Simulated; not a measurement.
# Sb4Eu4Ag4, r2SCAN: a self-consistent calculation at fixed positions

Program: an electronic-structure code (development build), plane waves with its own PAW datasets. The cell matches entry 7209336 of the Crystallography Open Database, at 0.992 times its volume per atom.

## Input

Lengths are in Å, energies in eV and positions fractional. Keys for the starting density, mixing and convergence are left out.

```yaml
crystal:
  lattice:
    - [4.74165531, 0.0, 8.25975414]
    - [-2.37082766, 4.10639316, 0.0]
    - [4.74165531, 0.0, -8.25975414]
  atoms:
    - { symbol: Sb, position: [0.29165, 0.6667, 0.04165] }
    - { symbol: Sb, position: [0.79165, 0.6667, 0.54165] }
    - { symbol: Sb, position: [0.2083, 0.3333, 0.4583] }
    - { symbol: Sb, position: [0.7083, 0.3333, 0.9583] }
    - { symbol: Eu, position: [0.0, 0.0, 0.0] }
    - { symbol: Eu, position: [0.5, 0.0, 0.5] }
    - { symbol: Eu, position: [0.25, 0.0, 0.75] }
    - { symbol: Eu, position: [0.75, 0.0, 0.25] }
    - { symbol: Ag, position: [0.04165, 0.6667, 0.29165] }
    - { symbol: Ag, position: [0.54165, 0.6667, 0.79165] }
    - { symbol: Ag, position: [0.4583, 0.3333, 0.2083] }
    - { symbol: Ag, position: [0.9583, 0.3333, 0.7083] }
kpoints:
  mp_grid: { grid: [3, 5, 3], shift: [0.0, 0.0, 0.0] }
magnetization:
  spin_polarized: true
scf:
  occupations: { method: gaussian, width: 0.0961 }
hamiltonian:
  pseudopotentials: { kind: paw }
  xc: r2scan
basis:
  ecutwfc: 500
```

## Result

- Free energy: -91543.3956 eV per cell, -7628.6163 eV per atom (its zero depends on the PAW datasets)
- Energy extrapolated to zero smearing: -91543.3928 eV per cell
- Valence electrons: 204
- k-points at the start of the run: 16
- Spin: collinear

Electrons near each atom are the smooth valence density's integral over a sphere (radii in Å: Sb 1.40, Eu 1.40, Ag 1.40). The spheres may overlap, only waves up to 11 Å⁻¹ are summed, and the values aren't ionic charges. The spin moments are the program's own, from other spheres that don't overlap.

| Atom | Electrons | Spin moment, μB |
|---|---|---|
| Sb 1 | 13.26 | -0.05 |
| Sb 2 | 13.26 | -0.05 |
| Sb 3 | 13.26 | -0.05 |
| Sb 4 | 13.26 | -0.05 |
| Eu 5 | 14.78 | 6.91 |
| Eu 6 | 14.78 | 6.91 |
| Eu 7 | 14.78 | 6.91 |
| Eu 8 | 14.78 | 6.91 |
| Ag 9 | 18.16 | -0.01 |
| Ag 10 | 18.16 | -0.01 |
| Ag 11 | 18.16 | -0.01 |
| Ag 12 | 18.16 | -0.01 |

Long-wave Fourier components of the smooth valence density, as its integral over the cell times exp(-iG·r), in electrons:

| h k l | d, Å | Re | Im |
|---|---|---|---|
| 2 0 -2 | 4.130 | -56.2 | 0.00 |
| 1 -1 1 | 4.106 | -3.96 | -0.02 |
| 1 0 1 | 4.106 | -3.96 | -0.02 |
| 0 1 0 | 4.106 | -3.94 | 0.00 |
| 0 1 -2 | 3.677 | 13.6 | 0.00 |
| 2 -1 0 | 3.677 | -13.6 | 0.00 |
| 0 0 2 | 3.677 | -13.6 | 0.00 |
| 2 0 0 | 3.677 | 13.6 | 0.00 |
| 1 1 -1 | 3.677 | -13.6 | 0.00 |
| 1 -1 -1 | 3.677 | 13.6 | 0.00 |
| 1 1 -3 | 2.912 | 80.0 | -0.01 |
| 3 -1 -1 | 2.912 | 80.0 | 0.01 |
| 1 0 -3 | 2.912 | 80.0 | -0.01 |
| 3 0 -1 | 2.912 | 80.0 | 0.01 |

This state isn't known to be the ground state.
